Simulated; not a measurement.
# Rh2Nb2O7, r2SCAN: a self-consistent calculation at fixed positions

Program: an electronic-structure code (development build), plane waves with its own PAW datasets. The cell is a crystal's, with a point defect. It was generated, and needn't be a real material.

## Input

Lengths are in Å, energies in eV and positions fractional. Keys for the starting density, mixing and convergence are left out.

```yaml
crystal:
  lattice:
    - [2.945088, 4.378446, -0.140123]
    - [2.907982, -4.353199, 0.072909]
    - [0.072987, 0.157392, -6.260776]
  atoms:
    - { symbol: Rh, position: [0.988132, 0.001046, 0.977524] }
    - { symbol: Rh, position: [0.005626, 0.007143, 0.500873] }
    - { symbol: Nb, position: [0.384805, 0.643903, 0.750481] }
    - { symbol: Nb, position: [0.628808, 0.368586, 0.235089] }
    - { symbol: O, position: [0.241247, 0.740224, 0.982525] }
    - { symbol: O, position: [0.77935, 0.250652, 0.460133] }
    - { symbol: O, position: [0.778398, 0.245742, 0.025288] }
    - { symbol: O, position: [0.236578, 0.766702, 0.533869] }
    - { symbol: O, position: [0.797864, 0.740918, 0.254022] }
    - { symbol: O, position: [0.240184, 0.209485, 0.257935] }
    - { symbol: O, position: [0.739407, 0.794518, 0.7535] }
kpoints:
  mp_grid: { grid: [4, 4, 3], shift: [0.0, 0.5, 0.0] }
magnetization:
  spin_polarized: false
scf:
  occupations: { method: cold, width: 0.0809 }
  lower_state_search: "off"
hamiltonian:
  pseudopotentials: { kind: paw }
  xc: r2scan
total_charge: 2
basis:
  ecutwfc: 500
```

## Result

- Free energy: -25952.2167 eV per cell, -2359.2924 eV per atom (its zero depends on the PAW datasets)
- Energy extrapolated to zero smearing: -25952.2159 eV per cell
- Valence electrons: 100
- k-points at the start of the run: 24
- Spin: not polarised

Electrons near each atom are the smooth valence density's integral over a sphere (radii in Å: Rh 1.40, Nb 1.40, O 0.95). The spheres may overlap, only waves up to 11 Å⁻¹ are summed, and the values aren't ionic charges.

| Atom | Electrons |
|---|---|
| Rh 1 | 15.95 |
| Rh 2 | 16.05 |
| Nb 3 | 12.47 |
| Nb 4 | 12.59 |
| O 5 | 5.68 |
| O 6 | 5.59 |
| O 7 | 5.78 |
| O 8 | 5.62 |
| O 9 | 5.70 |
| O 10 | 5.70 |
| O 11 | 5.86 |

Long-wave Fourier components of the smooth valence density, as its integral over the cell times exp(-iG·r), in electrons:

| h k l | d, Å | Re | Im |
|---|---|---|---|
| 0 0 1 | 6.254 | 0.77 | -4.01 |
| 1 0 0 | 4.877 | 18.2 | 6.13 |
| 0 1 0 | 4.842 | 18.2 | 5.14 |
| 1 -1 0 | 4.362 | 18.9 | 1.21 |
| 1 0 1 | 3.936 | 8.86 | 1.12 |
| 0 1 -1 | 3.845 | 19.5 | -2.71 |
| 0 1 1 | 3.813 | -22.0 | 3.01 |
| 1 0 -1 | 3.762 | -10.3 | 3.12 |
| 1 -1 1 | 3.663 | -20.2 | -1.26 |
| 1 -1 -1 | 3.497 | 18.2 | 3.95 |
| 0 0 2 | 3.127 | 10.6 | 2.45 |
| 1 1 0 | 2.926 | 37.8 | -1.79 |
| 1 0 2 | 2.690 | 27.1 | -0.87 |
| 1 1 1 | 2.674 | 0.61 | 7.10 |

This state isn't known to be the ground state.
